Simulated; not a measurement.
# SeLa, r2SCAN: a self-consistent calculation at fixed positions

Program: an electronic-structure code (development build), plane waves with its own PAW datasets. The cell is a known structure type with other elements put in, at an estimated volume. It was generated, and needn't be a real material.

## Input

Lengths are in Å, energies in eV and positions fractional. Keys for the starting density, mixing and convergence are left out.

```yaml
crystal:
  lattice:
    - [0.0, 2.967251, 2.967251]
    - [2.967251, 0.0, 2.967251]
    - [2.967251, 2.967251, 0.0]
  atoms:
    - { symbol: Se, position: [0.5, 0.5, 0.5] }
    - { symbol: La, position: [0.0, 0.0, 0.0] }
kpoints:
  mp_grid: { grid: [5, 5, 5], shift: [0.0, 0.0, 0.0] }
magnetization:
  spin_polarized: false
scf:
  occupations: { method: fermi_dirac }
  lower_state_search: "off"
hamiltonian:
  pseudopotentials: { kind: paw }
  xc: r2scan
basis:
  ecutwfc: 500
```

## Result

- Free energy: -11747.2452 eV per cell, -5873.6226 eV per atom (its zero depends on the PAW datasets)
- Energy extrapolated to zero smearing: -11747.2266 eV per cell
- Valence electrons: 27
- k-points at the start of the run: 10
- Spin: not polarised

Electrons near each atom are the smooth valence density's integral over a sphere (radii in Å: Se 1.40, La 1.40). The spheres may overlap, only waves up to 11 Å⁻¹ are summed, and the values aren't ionic charges.

| Atom | Electrons |
|---|---|
| Se 1 | 15.34 |
| La 2 | 8.24 |

Long-wave Fourier components of the smooth valence density, as its integral over the cell times exp(-iG·r), in electrons:

| h k l | d, Å | Re | Im |
|---|---|---|---|
| 0 1 0 | 3.426 | -6.96 | 0.00 |
| 1 0 0 | 3.426 | -6.96 | 0.00 |
| 0 0 1 | 3.426 | -6.96 | 0.00 |
| 1 1 1 | 3.426 | -6.96 | 0.00 |
| 0 1 1 | 2.967 | 14.8 | 0.00 |
| 1 0 1 | 2.967 | 14.8 | 0.00 |
| 1 1 0 | 2.967 | 14.8 | 0.00 |
| 1 -1 0 | 2.098 | 9.82 | 0.00 |
| 0 1 -1 | 2.098 | 9.82 | 0.00 |
| 1 0 -1 | 2.098 | 9.82 | 0.00 |
| 1 1 2 | 2.098 | 9.82 | 0.00 |
| 1 2 1 | 2.098 | 9.82 | 0.00 |
| 2 1 1 | 2.098 | 9.82 | 0.00 |
| 1 -1 1 | 1.789 | -6.02 | 0.00 |

This state isn't known to be the ground state.
